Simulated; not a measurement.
# AsSc, HSE06: a self-consistent calculation at fixed positions

Program: an electronic-structure code (development build), plane waves with its own PAW datasets. The cell is a known structure type with other elements put in, at an estimated volume. It was generated, and needn't be a real material.

## Input

Lengths are in Å, energies in eV and positions fractional. Keys for the starting density, mixing and convergence are left out.

```yaml
crystal:
  lattice:
    - [0.0, 2.750989, 2.750989]
    - [2.750989, 0.0, 2.750989]
    - [2.750989, 2.750989, 0.0]
  atoms:
    - { symbol: As, position: [0.5, 0.5, 0.5] }
    - { symbol: Sc, position: [0.0, 0.0, 0.0] }
kpoints:
  mp_grid: { grid: [3, 3, 3], shift: [0, 0, 0] }
magnetization:
  spin_polarized: false
scf:
  occupations: { method: fermi_dirac, width: 0.0584 }
hamiltonian:
  pseudopotentials: { kind: paw }
  xc: hse06
basis:
  ecutwfc: 420
```

## Result

The hybrid ran on the mesh above. Its free energy and density were then corrected to a 6×6×6 mesh, by adding the change that a PBE run showed between the two meshes.

- Free energy: -6996.2815 eV per cell, -3498.1407 eV per atom (its zero depends on the PAW datasets)
- Valence electrons: 26
- k-points at the start of the run: 4
- Spin: not polarised

Electrons near each atom are the smooth valence density's integral over a sphere (radii in Å: As 1.40, Sc 1.40). The spheres may overlap, only waves up to 11 Å⁻¹ are summed, and the values aren't ionic charges.

| Atom | Electrons |
|---|---|
| As 1 | 14.30 |
| Sc 2 | 9.44 |

Long-wave Fourier components of the smooth valence density, as its integral over the cell times exp(-iG·r), in electrons:

| h k l | d, Å | Re | Im |
|---|---|---|---|
| 0 0 1 | 3.177 | -3.98 | 0.00 |
| 0 1 0 | 3.177 | -3.98 | 0.00 |
| 1 0 0 | 3.177 | -3.98 | 0.00 |
| 1 1 1 | 3.177 | -3.98 | 0.00 |
| 0 1 1 | 2.751 | 15.3 | 0.00 |
| 1 0 1 | 2.751 | 15.3 | 0.00 |
| 1 1 0 | 2.751 | 15.3 | 0.00 |
| 1 2 1 | 1.945 | 10.8 | 0.00 |
| 2 1 1 | 1.945 | 10.8 | 0.00 |
| 0 1 -1 | 1.945 | 10.8 | 0.00 |
| 1 0 -1 | 1.945 | 10.8 | 0.00 |
| 1 1 2 | 1.945 | 10.8 | 0.00 |
| 1 -1 0 | 1.945 | 10.8 | 0.00 |
| 0 1 2 | 1.659 | -2.73 | 0.00 |

This state isn't known to be the ground state.
